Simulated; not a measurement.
# Ca2Br2F2, a composed functional: a self-consistent calculation at fixed positions

Program: an electronic-structure code (development build), plane waves with its own PAW datasets. The cell is a known structure type with other elements put in, at an estimated volume. It was generated, and needn't be a real material.

## Input

Lengths are in Å, energies in eV and positions fractional. Keys for the starting density, mixing and convergence are left out.

```yaml
crystal:
  lattice:
    - [3.97377, 0.0, 0.0]
    - [0.0, 3.97377, 0.0]
    - [0.0, 0.0, 6.95767]
  atoms:
    - { symbol: Ca, position: [0.25, 0.25, 0.1962] }
    - { symbol: Ca, position: [0.75, 0.75, 0.8038] }
    - { symbol: Br, position: [0.25, 0.25, 0.6432] }
    - { symbol: Br, position: [0.75, 0.75, 0.3568] }
    - { symbol: F, position: [0.75, 0.25, 0.0] }
    - { symbol: F, position: [0.25, 0.75, 0.0] }
kpoints:
  mp_grid: { grid: [3, 3, 2], shift: [0, 0, 0] }
magnetization:
  spin_polarized: false
scf:
  occupations: { method: fermi_dirac }
hamiltonian:
  pseudopotentials: { kind: paw }
  xc:
    exchange: hjs_pbesol
    correlation: pbesol
    exx: { coeff: 0.336, omega: 0.286 }
basis:
  ecutwfc: 420
```

## Result

The hybrid ran on the mesh above. Its free energy and density were then corrected to a 5×5×3 mesh, by adding the change that a PBEsol run showed between the two meshes.

- Free energy: -10740.7067 eV per cell, -1790.1178 eV per atom (its zero depends on the PAW datasets)
- Valence electrons: 48
- k-points at the start of the run: 6
- Spin: not polarised

Electrons near each atom are the smooth valence density's integral over a sphere (radii in Å: Ca 1.40, Br 1.40, F 0.96). The spheres may overlap, only waves up to 11 Å⁻¹ are summed, and the values aren't ionic charges.

| Atom | Electrons |
|---|---|
| Ca 1 | 8.37 |
| Ca 2 | 8.37 |
| Br 3 | 6.20 |
| Br 4 | 6.20 |
| F 5 | 6.76 |
| F 6 | 6.76 |

Long-wave Fourier components of the smooth valence density, as its integral over the cell times exp(-iG·r), in electrons:

| h k l | d, Å | Re | Im |
|---|---|---|---|
| 0 0 1 | 6.958 | 11.8 | 0.00 |
| 0 0 2 | 3.479 | 0.48 | 0.00 |
| 0 1 1 | 3.451 | -5.97 | 0.00 |
| 0 1 -1 | 3.451 | 5.97 | 0.00 |
| 1 0 1 | 3.451 | -5.97 | 0.00 |
| 1 0 -1 | 3.451 | 5.97 | 0.00 |
| 1 1 0 | 2.810 | -4.92 | 0.00 |
| 1 -1 0 | 2.810 | 4.92 | 0.00 |
| 0 1 2 | 2.618 | -10.4 | 0.00 |
| 0 1 -2 | 2.618 | 10.4 | 0.00 |
| 1 0 2 | 2.618 | -10.4 | 0.00 |
| 1 0 -2 | 2.618 | 10.4 | 0.00 |
| 1 1 1 | 2.605 | 9.57 | 0.00 |
| 1 1 -1 | 2.605 | 9.57 | 0.00 |

This state isn't known to be the ground state.
